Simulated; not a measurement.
# AuFeAs, PBE with spin-orbit coupling: a self-consistent calculation at fixed positions

Program: an electronic-structure code (development build), plane waves with its own PAW datasets. The cell is a known structure type with other elements put in, then strained and with its atoms displaced. It was generated, and needn't be a real material.

## Input

Lengths are in Å, energies in eV and positions fractional. Keys for the starting density, mixing and convergence are left out.

```yaml
crystal:
  lattice:
    - [-0.021631, 3.020758, 3.047678]
    - [3.02491, -0.031153, 3.0572]
    - [3.057849, 3.063219, -0.064092]
  atoms:
    - { symbol: Au, position: [0.260637, 0.266023, 0.256272] }
    - { symbol: Fe, position: [0.019468, 0.968813, 0.012039] }
    - { symbol: As, position: [0.503487, 0.50643, 0.450889] }
kpoints:
  mp_grid: { grid: [5, 5, 5], shift: [0.0, 0.5, 0.0] }
magnetization:
  noncollinear: true
  spin_orbit: true
scf:
  occupations: { method: gaussian, width: 0.0658 }
hamiltonian:
  pseudopotentials: { kind: paw_fr }
  xc: pbe
basis:
  ecutwfc: 420
```

## Result

- Free energy: -22521.1147 eV per cell, -7507.0382 eV per atom (its zero depends on the PAW datasets)
- Energy extrapolated to zero smearing: -22521.1041 eV per cell
- Valence electrons: 50
- k-points at the start of the run: 63
- Spin: spinor wavefunctions, with every site's spin moment under 0.01 μB

Electrons near each atom are the smooth valence density's integral over a sphere (radii in Å: Au 1.40, Fe 1.40, As 1.40). The spheres may overlap, only waves up to 11 Å⁻¹ are summed, and the values aren't ionic charges.

| Atom | Electrons |
|---|---|
| Au 1 | 18.07 |
| Fe 2 | 15.36 |
| As 3 | 14.03 |

Long-wave Fourier components of the smooth valence density, as its integral over the cell times exp(-iG·r), in electrons:

| h k l | d, Å | Re | Im |
|---|---|---|---|
| 0 0 1 | 3.592 | 1.36 | -17.7 |
| 0 1 0 | 3.541 | -0.15 | -10.3 |
| 1 0 0 | 3.527 | 0.43 | -14.5 |
| 1 1 1 | 3.494 | 4.45 | 10.1 |
| 1 1 0 | 3.083 | 9.94 | 2.24 |
| 1 0 1 | 3.057 | 9.22 | 1.80 |
| 0 1 1 | 3.052 | 9.47 | 5.71 |
| 0 1 -1 | 2.197 | 24.3 | -0.66 |
| 1 0 -1 | 2.188 | 24.6 | -3.15 |
| 1 1 2 | 2.163 | 23.3 | 1.35 |
| 1 -1 0 | 2.156 | 24.2 | -2.43 |
| 1 2 1 | 2.150 | 23.8 | 0.88 |
| 2 1 1 | 2.145 | 23.9 | -1.58 |
| 1 1 -1 | 1.878 | 0.79 | -2.51 |

A later search on this cell and these settings reached a state 396 meV per atom lower, so the state above isn't the ground state.
